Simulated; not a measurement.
# PbNi6O8, r2SCAN: a self-consistent calculation at fixed positions

Program: an electronic-structure code (development build), plane waves with its own PAW datasets. The cell is a known structure type with other elements put in, then strained and with its atoms displaced. It was generated, and needn't be a real material.

## Input

Lengths are in Å, energies in eV and positions fractional. Keys for the starting density, mixing and convergence are left out.

```yaml
crystal:
  lattice:
    - [-0.0279, 4.439335, 4.468368]
    - [4.6689, -0.055318, 4.495785]
    - [4.595855, 4.393708, 0.017727]
  atoms:
    - { symbol: Pb, position: [0.001067, 0.99517, 0.004183] }
    - { symbol: Ni, position: [0.503003, 0.000898, 0.99901] }
    - { symbol: Ni, position: [0.499486, 0.003695, 0.510943] }
    - { symbol: Ni, position: [0.006084, 0.515031, 0.502982] }
    - { symbol: Ni, position: [0.008606, 0.49638, 0.001113] }
    - { symbol: Ni, position: [0.511899, 0.50122, 0.995934] }
    - { symbol: Ni, position: [0.003995, 0.989087, 0.500706] }
    - { symbol: O, position: [0.139047, 0.138425, 0.151515] }
    - { symbol: O, position: [0.448287, 0.847069, 0.853216] }
    - { symbol: O, position: [0.134418, 0.141511, 0.565728] }
    - { symbol: O, position: [0.859254, 0.430345, 0.860176] }
    - { symbol: O, position: [0.576219, 0.136033, 0.151298] }
    - { symbol: O, position: [0.864088, 0.838399, 0.869312] }
    - { symbol: O, position: [0.142033, 0.57757, 0.133057] }
    - { symbol: O, position: [0.852264, 0.864883, 0.433033] }
kpoints:
  mp_grid: { grid: [4, 4, 4], shift: [0.0, 0.0, 0.5] }
magnetization:
  spin_polarized: false
scf:
  occupations: { method: fermi_dirac }
  lower_state_search: "off"
hamiltonian:
  pseudopotentials: { kind: paw }
  xc: r2scan
basis:
  ecutwfc: 500
```

## Result

- Free energy: -51535.5277 eV per cell, -3435.7018 eV per atom (its zero depends on the PAW datasets)
- Energy extrapolated to zero smearing: -51535.5139 eV per cell
- Valence electrons: 170
- k-points at the start of the run: 32
- Spin: not polarised

Electrons near each atom are the smooth valence density's integral over a sphere (radii in Å: Pb 1.40, Ni 1.38, O 0.95). The spheres may overlap, only waves up to 11 Å⁻¹ are summed, and the values aren't ionic charges.

| Atom | Electrons |
|---|---|
| Pb 1 | 12.24 |
| Ni 2 | 18.18 |
| Ni 3 | 18.54 |
| Ni 4 | 18.12 |
| Ni 5 | 18.67 |
| Ni 6 | 18.36 |
| Ni 7 | 18.71 |
| O 8 | 5.76 |
| O 9 | 5.78 |
| O 10 | 5.71 |
| O 11 | 5.77 |
| O 12 | 5.74 |
| O 13 | 5.76 |
| O 14 | 5.76 |
| O 15 | 5.80 |

Long-wave Fourier components of the smooth valence density, as its integral over the cell times exp(-iG·r), in electrons:

| h k l | d, Å | Re | Im |
|---|---|---|---|
| 0 1 0 | 5.277 | 21.4 | 3.17 |
| 1 0 0 | 5.235 | 21.7 | 0.45 |
| 1 1 1 | 5.192 | 20.2 | -4.61 |
| 0 0 1 | 5.166 | 21.3 | 1.17 |
| 0 1 1 | 4.645 | -32.4 | -1.87 |
| 1 1 0 | 4.473 | -30.4 | 2.79 |
| 1 0 1 | 4.443 | -29.9 | 0.23 |
| 1 -1 0 | 3.247 | -18.0 | -1.76 |
| 1 2 1 | 3.238 | -17.4 | 1.46 |
| 1 0 -1 | 3.206 | -17.6 | 3.27 |
| 1 1 2 | 3.176 | -17.3 | 5.13 |
| 0 1 -1 | 3.155 | -18.3 | 0.11 |
| 2 1 1 | 3.149 | -17.9 | 2.43 |
| 0 2 1 | 2.805 | -5.30 | 1.82 |

This state isn't known to be the ground state.
